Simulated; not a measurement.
# Na6Mo2N3O5, r2SCAN: a self-consistent calculation at fixed positions

Program: an electronic-structure code (development build), plane waves with its own PAW datasets. The cell is a crystal's, with a point defect. It was generated, and needn't be a real material.

## Input

Lengths are in Å, energies in eV and positions fractional. Keys for the starting density, mixing and convergence are left out.

```yaml
crystal:
  lattice:
    - [7.185008, -0.042781, -0.032283]
    - [-0.036898, 6.2931, 0.004277]
    - [-0.02512, 0.003859, 5.584809]
  atoms:
    - { symbol: Na, position: [0.258964, 0.328959, 0.980235] }
    - { symbol: Na, position: [0.254144, 0.677046, 0.476163] }
    - { symbol: Na, position: [0.768187, 0.322274, 0.988325] }
    - { symbol: Na, position: [0.749771, 0.667797, 0.473654] }
    - { symbol: Mo, position: [0.006138, 0.833987, 0.988956] }
    - { symbol: Mo, position: [0.490247, 0.158851, 0.503764] }
    - { symbol: "N", position: [0.221567, 0.676851, 0.910707] }
    - { symbol: O, position: [0.314828, 0.306011, 0.41125] }
    - { symbol: O, position: [0.78479, 0.699904, 0.891396] }
    - { symbol: O, position: [0.711244, 0.302326, 0.413032] }
    - { symbol: Na, position: [0.517915, 0.826617, 0.989721] }
    - { symbol: Na, position: [0.00074, 0.168845, 0.491797] }
    - { symbol: "N", position: [0.512607, 0.177573, 0.821372] }
    - { symbol: "N", position: [0.996361, 0.824254, 0.317589] }
    - { symbol: O, position: [0.002975, 0.092879, 0.893709] }
    - { symbol: O, position: [0.503131, 0.896523, 0.418268] }
kpoints:
  mp_grid: { grid: [3, 3, 3], shift: [0.5, 0.5, 0.5] }
magnetization:
  spin_polarized: false
scf:
  occupations: { method: fermi_dirac }
  lower_state_search: "off"
hamiltonian:
  pseudopotentials: { kind: paw }
  xc: r2scan
basis:
  ecutwfc: 500
```

## Result

- Free energy: -22871.8652 eV per cell, -1429.4916 eV per atom (its zero depends on the PAW datasets)
- Energy extrapolated to zero smearing: -22871.7716 eV per cell
- Valence electrons: 127
- k-points at the start of the run: 14
- Spin: not polarised

Electrons near each atom are the smooth valence density's integral over a sphere (radii in Å: Na 1.40, Mo 1.40, N 1.02, O 0.95). The spheres may overlap, only waves up to 11 Å⁻¹ are summed, and the values aren't ionic charges.

| Atom | Electrons |
|---|---|
| Na 1 | 8.46 |
| Na 2 | 8.41 |
| Na 3 | 8.40 |
| Na 4 | 8.45 |
| Mo 5 | 14.04 |
| Mo 6 | 14.75 |
| N 7 | 4.77 |
| O 8 | 5.93 |
| O 9 | 5.72 |
| O 10 | 5.70 |
| Na 11 | 8.45 |
| Na 12 | 8.38 |
| N 13 | 4.96 |
| N 14 | 4.85 |
| O 15 | 5.86 |
| O 16 | 5.85 |

Long-wave Fourier components of the smooth valence density, as its integral over the cell times exp(-iG·r), in electrons:

| h k l | d, Å | Re | Im |
|---|---|---|---|
| 1 0 0 | 7.184 | -1.33 | 1.48 |
| 0 1 0 | 6.293 | 10.9 | -0.47 |
| 0 0 1 | 5.585 | -1.50 | 1.13 |
| 1 -1 0 | 4.762 | 1.76 | -10.4 |
| 1 1 0 | 4.706 | -0.90 | 10.8 |
| 1 0 -1 | 4.428 | 15.9 | 0.62 |
| 1 0 1 | 4.390 | 14.7 | 1.64 |
| 0 1 1 | 4.180 | 1.63 | 12.2 |
| 0 1 -1 | 4.174 | -2.65 | 9.51 |
| 1 -1 -1 | 3.636 | 7.28 | 0.70 |
| 1 -1 1 | 3.611 | 6.24 | 3.37 |
| 1 1 -1 | 3.607 | 5.25 | 1.69 |
| 2 0 0 | 3.592 | 4.98 | 2.70 |
| 1 1 1 | 3.590 | 5.06 | -0.39 |

This state isn't known to be the ground state.
